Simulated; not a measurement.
# Ni2S2TlN2H8F2, PBE: a self-consistent calculation at fixed positions

Program: an electronic-structure code (development build), plane waves with its own PAW datasets. The cell is a stack of two films. It was generated, and needn't be a real material.

## Input

Lengths are in Å, energies in eV and positions fractional. Keys for the starting density, mixing and convergence are left out.

```yaml
crystal:
  lattice:
    - [7.817046, 0.042983, 0.150384]
    - [1.146178, 4.064175, 0.02031]
    - [0.148024, -0.002501, 7.708487]
  atoms:
    - { symbol: Ni, position: [0.476191, 0.295436, 0.2961] }
    - { symbol: Ni, position: [0.397571, 0.797492, 0.096092] }
    - { symbol: S, position: [0.264169, 0.888159, 0.33789] }
    - { symbol: S, position: [0.599023, 0.215972, 0.051788] }
    - { symbol: Tl, position: [0.936303, 0.522706, 0.198426] }
    - { symbol: "N", position: [0.744555, 0.068568, 0.465935] }
    - { symbol: "N", position: [0.215717, 0.327542, 0.554566] }
    - { symbol: H, position: [0.422774, 0.728324, 0.936585] }
    - { symbol: H, position: [0.099518, 0.384478, 0.484733] }
    - { symbol: H, position: [0.825022, 0.220893, 0.433128] }
    - { symbol: H, position: [0.216139, 0.528099, 0.645095] }
    - { symbol: H, position: [0.739552, 0.088728, 0.62792] }
    - { symbol: H, position: [0.220033, 0.11752, 0.646441] }
    - { symbol: H, position: [0.822052, 0.850363, 0.436246] }
    - { symbol: H, position: [0.302524, 0.295754, 0.450838] }
    - { symbol: F, position: [0.227292, 0.848297, 0.802502] }
    - { symbol: F, position: [0.691313, 0.115977, 0.888495] }
kpoints:
  mp_grid: { grid: [3, 5, 3], shift: [0.0, 0.0, 0.5] }
magnetization:
  spin_polarized: false
scf:
  occupations: { method: fermi_dirac }
  lower_state_search: "off"
hamiltonian:
  pseudopotentials: { kind: paw }
  xc: pbe
basis:
  ecutwfc: 420
```

## Result

- Free energy: -27434.2039 eV per cell, -1613.7767 eV per atom (its zero depends on the PAW datasets)
- Energy extrapolated to zero smearing: -27434.1140 eV per cell
- Valence electrons: 93
- k-points at the start of the run: 23
- Spin: not polarised

Electrons near each atom are the smooth valence density's integral over a sphere (radii in Å: Ni 1.38, S 1.32, Tl 1.40, N 1.02, H 0.66, F 0.96). The spheres may overlap, only waves up to 11 Å⁻¹ are summed, and the values aren't ionic charges.

| Atom | Electrons |
|---|---|
| Ni 1 | 17.59 |
| Ni 2 | 18.02 |
| S 3 | 5.42 |
| S 4 | 7.01 |
| Tl 5 | 11.15 |
| N 6 | 5.25 |
| N 7 | 5.55 |
| H 8 | 0.84 |
| H 9 | 0.92 |
| H 10 | 0.93 |
| H 11 | 0.80 |
| H 12 | 0.63 |
| H 13 | 0.77 |
| H 14 | 1.06 |
| H 15 | 1.01 |
| F 16 | 6.62 |
| F 17 | 6.96 |

Long-wave Fourier components of the smooth valence density, as its integral over the cell times exp(-iG·r), in electrons:

| h k l | d, Å | Re | Im |
|---|---|---|---|
| 0 0 1 | 7.704 | 9.22 | -30.6 |
| 1 0 0 | 7.508 | -24.7 | -12.2 |
| 1 0 1 | 5.480 | -11.8 | 15.8 |
| 1 0 -1 | 5.280 | -9.20 | -14.0 |
| 1 1 0 | 4.072 | 7.35 | 7.21 |
| 0 1 0 | 4.058 | 5.33 | -5.19 |
| 0 0 2 | 3.852 | -7.94 | -1.01 |
| 2 0 0 | 3.754 | 1.61 | 15.3 |
| 1 1 1 | 3.629 | 10.0 | -9.18 |
| 0 1 -1 | 3.592 | 8.95 | 5.79 |
| 0 1 1 | 3.589 | -1.23 | 28.9 |
| 1 1 -1 | 3.572 | 5.41 | -20.3 |
| 1 0 2 | 3.480 | -7.41 | 2.89 |
| 2 0 1 | 3.425 | 29.8 | -19.9 |

This state isn't known to be the ground state.
